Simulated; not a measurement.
# Tl3Y, PBE: a self-consistent calculation at fixed positions

Program: an electronic-structure code (development build), plane waves with its own PAW datasets. The cell matches entry 1540877 of the Crystallography Open Database, at 1.034 times its volume per atom.

## Input

Lengths are in Å, energies in eV and positions fractional. Keys for the starting density, mixing and convergence are left out.

```yaml
crystal:
  lattice:
    - [4.73808307, 0.0, 0.0]
    - [0.0, 4.73808307, 0.0]
    - [0.0, 0.0, 4.73808307]
  atoms:
    - { symbol: Tl, position: [0.0, 0.5, 0.5] }
    - { symbol: Tl, position: [0.5, 0.0, 0.5] }
    - { symbol: Tl, position: [0.5, 0.5, 0.0] }
    - { symbol: "Y", position: [0.0, 0.0, 0.0] }
kpoints:
  mp_grid: { grid: [4, 4, 4], shift: [0.0, 0.0, 0.0] }
magnetization:
  spin_polarized: false
scf:
  occupations: { method: fermi_dirac }
  lower_state_search: "off"
hamiltonian:
  pseudopotentials: { kind: paw }
  xc: pbe
basis:
  ecutwfc: 420
```

## Result

- Free energy: -38182.2023 eV per cell, -9545.5506 eV per atom (its zero depends on the PAW datasets)
- Energy extrapolated to zero smearing: -38182.1732 eV per cell
- Valence electrons: 50
- k-points at the start of the run: 10
- Spin: not polarised

Electrons near each atom are the smooth valence density's integral over a sphere (radii in Å: Tl 1.40, Y 1.40). The spheres may overlap, only waves up to 11 Å⁻¹ are summed, and the values aren't ionic charges.

| Atom | Electrons |
|---|---|
| Tl 1 | 11.33 |
| Tl 2 | 11.33 |
| Tl 3 | 11.33 |
| Y 4 | 8.81 |

Long-wave Fourier components of the smooth valence density, as its integral over the cell times exp(-iG·r), in electrons:

| h k l | d, Å | Re | Im |
|---|---|---|---|
| 0 0 1 | 4.738 | -2.09 | 0.00 |
| 0 1 0 | 4.738 | -2.09 | 0.00 |
| 1 0 0 | 4.738 | -2.09 | 0.00 |
| 0 1 1 | 3.350 | -1.94 | 0.00 |
| 0 1 -1 | 3.350 | -1.94 | 0.00 |
| 1 0 1 | 3.350 | -1.94 | 0.00 |
| 1 0 -1 | 3.350 | -1.94 | 0.00 |
| 1 1 0 | 3.350 | -1.94 | 0.00 |
| 1 -1 0 | 3.350 | -1.94 | 0.00 |
| 1 1 1 | 2.736 | 23.2 | 0.00 |
| 1 1 -1 | 2.736 | 23.2 | 0.00 |
| 1 -1 1 | 2.736 | 23.2 | 0.00 |
| 1 -1 -1 | 2.736 | 23.2 | 0.00 |
| 0 0 2 | 2.369 | 19.0 | 0.00 |

This state isn't known to be the ground state.
